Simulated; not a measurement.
# Tb4Ru4As4O4, PBE: a self-consistent calculation at fixed positions

Program: an electronic-structure code (development build), plane waves with its own PAW datasets. The cell is strained, with displaced atoms. It was generated, and needn't be a real material.

## Input

Lengths are in Å, energies in eV and positions fractional. Keys for the starting density, mixing and convergence are left out.

```yaml
crystal:
  lattice:
    - [7.965845, 0.005428, 0.018828]
    - [0.002714, 4.041636, -0.014792]
    - [0.018876, -0.029658, 8.110086]
  atoms:
    - { symbol: Tb, position: [0.127445, 0.253138, 0.126357] }
    - { symbol: Tb, position: [0.628109, 0.246103, 0.130887] }
    - { symbol: Tb, position: [0.375651, 0.747571, 0.869657] }
    - { symbol: Tb, position: [0.877285, 0.751647, 0.869519] }
    - { symbol: Ru, position: [0.373033, 0.247368, 0.502533] }
    - { symbol: Ru, position: [0.877341, 0.25682, 0.503167] }
    - { symbol: Ru, position: [0.122217, 0.756513, 0.497838] }
    - { symbol: Ru, position: [0.630641, 0.74621, 0.504804] }
    - { symbol: As, position: [0.129063, 0.239048, 0.663483] }
    - { symbol: As, position: [0.626101, 0.251655, 0.661674] }
    - { symbol: As, position: [0.371689, 0.754314, 0.335088] }
    - { symbol: As, position: [0.873592, 0.740615, 0.332182] }
    - { symbol: O, position: [0.374584, 0.250868, 0.000611] }
    - { symbol: O, position: [0.876935, 0.252853, 0.000984] }
    - { symbol: O, position: [0.128812, 0.752856, 0.001993] }
    - { symbol: O, position: [0.62301, 0.747122, 0.999287] }
kpoints:
  mp_grid: { grid: [3, 5, 3], shift: [0.0, 0.0, 0.5] }
magnetization:
  spin_polarized: false
scf:
  occupations: { method: fermi_dirac }
  lower_state_search: "off"
hamiltonian:
  pseudopotentials: { kind: paw }
  xc: pbe
basis:
  ecutwfc: 420
```

## Result

- Free energy: -84981.4402 eV per cell, -5311.3400 eV per atom (its zero depends on the PAW datasets)
- Energy extrapolated to zero smearing: -84979.8722 eV per cell
- Valence electrons: 224
- k-points at the start of the run: 23
- Spin: not polarised

Electrons near each atom are the smooth valence density's integral over a sphere (radii in Å: Tb 1.40, Ru 1.40, As 1.40, O 0.95). The spheres may overlap, only waves up to 11 Å⁻¹ are summed, and the values aren't ionic charges.

| Atom | Electrons |
|---|---|
| Tb 1 | 17.02 |
| Tb 2 | 16.97 |
| Tb 3 | 16.99 |
| Tb 4 | 16.96 |
| Ru 5 | 15.47 |
| Ru 6 | 15.46 |
| Ru 7 | 15.47 |
| Ru 8 | 15.45 |
| As 9 | 14.61 |
| As 10 | 14.62 |
| As 11 | 14.49 |
| As 12 | 14.53 |
| O 13 | 5.71 |
| O 14 | 5.71 |
| O 15 | 5.71 |
| O 16 | 5.70 |

Long-wave Fourier components of the smooth valence density, as its integral over the cell times exp(-iG·r), in electrons:

| h k l | d, Å | Re | Im |
|---|---|---|---|
| 0 0 1 | 8.110 | -17.0 | 0.60 |
| 1 0 0 | 7.966 | 0.86 | -0.32 |
| 1 0 1 | 5.696 | -0.27 | -1.00 |
| 1 0 -1 | 5.670 | -0.28 | -0.08 |
| 0 0 2 | 4.055 | 43.2 | -2.02 |
| 0 1 0 | 4.042 | 0.08 | 0.01 |
| 2 0 0 | 3.983 | -2.32 | 0.05 |
| 0 1 -1 | 3.628 | -0.47 | -0.50 |
| 1 0 2 | 3.621 | 1.63 | 0.13 |
| 1 0 -2 | 3.607 | -0.27 | -1.18 |
| 0 1 1 | 3.607 | 0.10 | 1.00 |
| 1 1 0 | 3.606 | -0.57 | -1.51 |
| 1 -1 0 | 3.602 | 0.36 | -2.17 |
| 2 0 1 | 3.582 | 0.68 | 1.17 |

This state isn't known to be the ground state.
